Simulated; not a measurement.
# Cr2O6Y2, PBE +U: a self-consistent calculation at fixed positions

Program: an electronic-structure code (development build), plane waves with its own PAW datasets. The cell is a known structure type with other elements put in, at an estimated volume. It was generated, and needn't be a real material.

## Input

Lengths are in Å, energies in eV and positions fractional. Keys for the starting density, mixing and convergence are left out.

```yaml
crystal:
  lattice:
    - [4.05082322, 0.0, 0.0]
    - [0.0, 4.05082322, 0.0]
    - [0.0, 0.0, 8.10164644]
  atoms:
    - { symbol: Cr, position: [0.0, 0.0, 0.0], spin: 3.0 }
    - { symbol: Cr, position: [0.0, 0.0, 0.5], spin: -3.0 }
    - { symbol: O, position: [0.5, 0.0, 0.0] }
    - { symbol: O, position: [0.5, 0.0, 0.5] }
    - { symbol: O, position: [0.0, 0.5, 0.0] }
    - { symbol: O, position: [0.0, 0.5, 0.5] }
    - { symbol: O, position: [0.0, 0.0, 0.25] }
    - { symbol: O, position: [0.0, 0.0, 0.75] }
    - { symbol: "Y", position: [0.5, 0.5, 0.25] }
    - { symbol: "Y", position: [0.5, 0.5, 0.75] }
kpoints:
  mp_grid: { grid: [5, 5, 3], shift: [0.0, 0.0, 0.5] }
magnetization:
  spin_polarized: true
scf:
  occupations: { method: gaussian, width: 0.0177 }
hamiltonian:
  pseudopotentials: { kind: paw }
  xc: pbe
  hubbard:
    projectors: all-electron-ortho-atomic
    sites: [{ species: Cr, l: d, u_eff: 2.83 }]
basis:
  ecutwfc: 420
```

## Result

- Free energy: -17862.7533 eV per cell, -1786.2753 eV per atom (its zero depends on the PAW datasets)
- Energy extrapolated to zero smearing: -17862.7533 eV per cell
- Valence electrons: 86
- k-points at the start of the run: 12
- Spin: collinear
- Total spin moment of the cell: about 0.0 μB

Electrons near each atom are the smooth valence density's integral over a sphere (radii in Å: Cr 1.40, O 0.95, Y 1.40). The spheres may overlap, only waves up to 11 Å⁻¹ are summed, and the values aren't ionic charges. The spin moments are the program's own, from other spheres that don't overlap.

| Atom | Electrons | Spin moment, μB |
|---|---|---|
| Cr 1 | 13.76 | 2.45 |
| Cr 2 | 13.76 | -2.45 |
| O 3 | 5.64 | -0.01 |
| O 4 | 5.64 | 0.01 |
| O 5 | 5.64 | -0.01 |
| O 6 | 5.64 | 0.01 |
| O 7 | 5.64 | 0.00 |
| O 8 | 5.64 | 0.00 |
| Y 9 | 8.46 | 0.00 |
| Y 10 | 8.46 | 0.00 |

Long-wave Fourier components of the smooth valence density, as the integral over the cell of the density times exp(-iG·r), in electrons:

| h k l | d, Å | Re | Im |
|---|---|---|---|
| 0 0 2 | 4.051 | 18.6 | 0.00 |
| 0 1 0 | 4.051 | 18.5 | 0.00 |
| 1 0 0 | 4.051 | 18.5 | 0.00 |
| 0 1 2 | 2.864 | 18.9 | 0.00 |
| 0 1 -2 | 2.864 | 18.9 | 0.00 |
| 1 0 2 | 2.864 | 18.9 | 0.00 |
| 1 0 -2 | 2.864 | 18.9 | 0.00 |
| 1 1 0 | 2.864 | 18.9 | 0.00 |
| 1 -1 0 | 2.864 | 18.9 | 0.00 |
| 1 1 2 | 2.339 | -14.0 | 0.00 |
| 1 1 -2 | 2.339 | -14.0 | 0.00 |
| 1 -1 2 | 2.339 | -14.0 | 0.00 |
| 1 -1 -2 | 2.339 | -14.0 | 0.00 |
| 0 0 4 | 2.025 | 37.5 | 0.00 |

This state isn't known to be the ground state.
